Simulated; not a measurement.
# Al2F6, a composed functional: a self-consistent calculation at fixed positions

Program: an electronic-structure code (development build), plane waves with its own PAW datasets. The cell matches entry 1000467 of the Crystallography Open Database, at 1.021 times its volume per atom.

## Input

Lengths are in Å, energies in eV and positions fractional. Keys for the starting density, mixing and convergence are left out.

```yaml
crystal:
  lattice:
    - [2.48224194, 1.43312028, 4.17732546]
    - [-2.48224194, 1.43312028, 4.17732546]
    - [0.0, -2.86625063, 4.17732546]
  atoms:
    - { symbol: Al, position: [0.0, 0.0, 0.0] }
    - { symbol: Al, position: [0.5, 0.5, 0.5] }
    - { symbol: F, position: [0.6775, 0.8225, 0.25] }
    - { symbol: F, position: [0.25, 0.6775, 0.8225] }
    - { symbol: F, position: [0.8225, 0.25, 0.6775] }
    - { symbol: F, position: [0.3225, 0.1775, 0.75] }
    - { symbol: F, position: [0.75, 0.3225, 0.1775] }
    - { symbol: F, position: [0.1775, 0.75, 0.3225] }
kpoints:
  mp_grid: { grid: [5, 5, 5], shift: [0.5, 0.5, 0.5] }
magnetization:
  spin_polarized: false
scf:
  occupations: { method: methfessel_paxton, width: 0.024 }
  lower_state_search: "off"
hamiltonian:
  pseudopotentials: { kind: paw }
  xc: { exchange: { rpw86: 0.26, rpbe: 0.74 }, correlation: lyp }
basis:
  ecutwfc: 420
```

## Result

- Free energy: -5974.8355 eV per cell, -746.8544 eV per atom (its zero depends on the PAW datasets)
- Energy extrapolated to zero smearing: -5974.8355 eV per cell
- Valence electrons: 48
- k-points at the start of the run: 19
- Spin: not polarised

Electrons near each atom are the smooth valence density's integral over a sphere (radii in Å: Al 1.40, F 0.96). The spheres may overlap, only waves up to 11 Å⁻¹ are summed, and the values aren't ionic charges.

| Atom | Electrons |
|---|---|
| Al 1 | 4.53 |
| Al 2 | 4.53 |
| F 3 | 6.83 |
| F 4 | 6.83 |
| F 5 | 6.83 |
| F 6 | 6.83 |
| F 7 | 6.83 |
| F 8 | 6.83 |

Long-wave Fourier components of the smooth valence density, as its integral over the cell times exp(-iG·r), in electrons:

| h k l | d, Å | Re | Im |
|---|---|---|---|
| 0 1 1 | 3.545 | 10.7 | 0.00 |
| 1 1 0 | 3.545 | 10.7 | 0.00 |
| 1 0 1 | 3.545 | 10.7 | 0.00 |
| 1 1 2 | 2.532 | -7.68 | 0.00 |
| 1 2 1 | 2.532 | -7.68 | 0.00 |
| 2 1 1 | 2.532 | -7.68 | 0.00 |
| 0 1 -1 | 2.482 | -11.4 | 0.00 |
| 1 0 -1 | 2.482 | -11.4 | 0.00 |
| 1 -1 0 | 2.482 | -11.4 | 0.00 |
| 0 1 2 | 2.134 | -14.4 | 0.00 |
| 0 2 1 | 2.134 | 14.4 | 0.00 |
| 1 0 2 | 2.134 | 14.4 | 0.00 |
| 1 2 0 | 2.134 | -14.4 | 0.00 |
| 2 0 1 | 2.134 | -14.4 | 0.00 |

This state isn't known to be the ground state.
